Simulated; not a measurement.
# Ba2CuHO6, HSE06: a self-consistent calculation at fixed positions

Program: an electronic-structure code (development build), plane waves with its own PAW datasets. The cell is a known structure type with other elements put in, at an estimated volume. It was generated, and needn't be a real material.

## Input

Lengths are in Å, energies in eV and positions fractional. Keys for the starting density, mixing and convergence are left out.

```yaml
crystal:
  lattice:
    - [0.0, 5.475024, 0.0]
    - [5.475024, 0.0, 0.0]
    - [2.737512, 2.737512, -4.248944]
  atoms:
    - { symbol: Ba, position: [0.75, 0.25, 0.5] }
    - { symbol: Ba, position: [0.25, 0.75, 0.5] }
    - { symbol: Cu, position: [0.0, 0.0, 0.0] }
    - { symbol: H, position: [0.5, 0.5, 0.0] }
    - { symbol: O, position: [0.238, 0.272, 0.0] }
    - { symbol: O, position: [0.272, 0.762, 0.0] }
    - { symbol: O, position: [0.762, 0.728, 0.0] }
    - { symbol: O, position: [0.728, 0.238, 0.0] }
    - { symbol: O, position: [0.28, 0.28, 0.44] }
    - { symbol: O, position: [0.72, 0.72, 0.56] }
kpoints:
  mp_grid: { grid: [2, 2, 3], shift: [0, 0, 0] }
magnetization:
  spin_polarized: false
scf:
  occupations: { method: fermi_dirac }
hamiltonian:
  pseudopotentials: { kind: paw }
  xc: hse06
basis:
  ecutwfc: 420
```

## Result

The hybrid ran on the mesh above. Its free energy and density were then corrected to a 4×4×4 mesh, by adding the change that a PBE run showed between the two meshes.

- Free energy: -21940.0043 eV per cell, -2194.0004 eV per atom (its zero depends on the PAW datasets)
- Valence electrons: 76
- k-points at the start of the run: 8
- Spin: not polarised

Electrons near each atom are the smooth valence density's integral over a sphere (radii in Å: Ba 1.40, Cu 1.40, H 0.66, O 0.95). The spheres may overlap, only waves up to 11 Å⁻¹ are summed, and the values aren't ionic charges.

| Atom | Electrons |
|---|---|
| Ba 1 | 7.42 |
| Ba 2 | 7.42 |
| Cu 3 | 18.87 |
| H 4 | 0.31 |
| O 5 | 5.43 |
| O 6 | 5.43 |
| O 7 | 5.43 |
| O 8 | 5.43 |
| O 9 | 5.41 |
| O 10 | 5.41 |

Long-wave Fourier components of the smooth valence density, as its integral over the cell times exp(-iG·r), in electrons:

| h k l | d, Å | Re | Im |
|---|---|---|---|
| 0 1 0 | 4.603 | 13.2 | 0.00 |
| 0 1 1 | 4.603 | 13.2 | 0.00 |
| 1 0 0 | 4.603 | 13.2 | 0.00 |
| 1 0 1 | 4.603 | 13.2 | 0.00 |
| 0 0 1 | 4.249 | 16.6 | 0.00 |
| 1 1 1 | 3.871 | 16.0 | 0.00 |
| 1 -1 0 | 3.871 | 16.0 | 0.00 |
| 1 1 0 | 2.862 | 12.5 | 0.00 |
| 1 1 2 | 2.862 | 12.5 | 0.00 |
| 1 -1 1 | 2.862 | 12.5 | 0.00 |
| 1 -1 -1 | 2.862 | 12.5 | 0.00 |
| 0 2 1 | 2.737 | 11.9 | 0.00 |
| 2 0 1 | 2.737 | 11.9 | 0.00 |
| 0 1 2 | 2.516 | 16.6 | 0.00 |

This state isn't known to be the ground state.
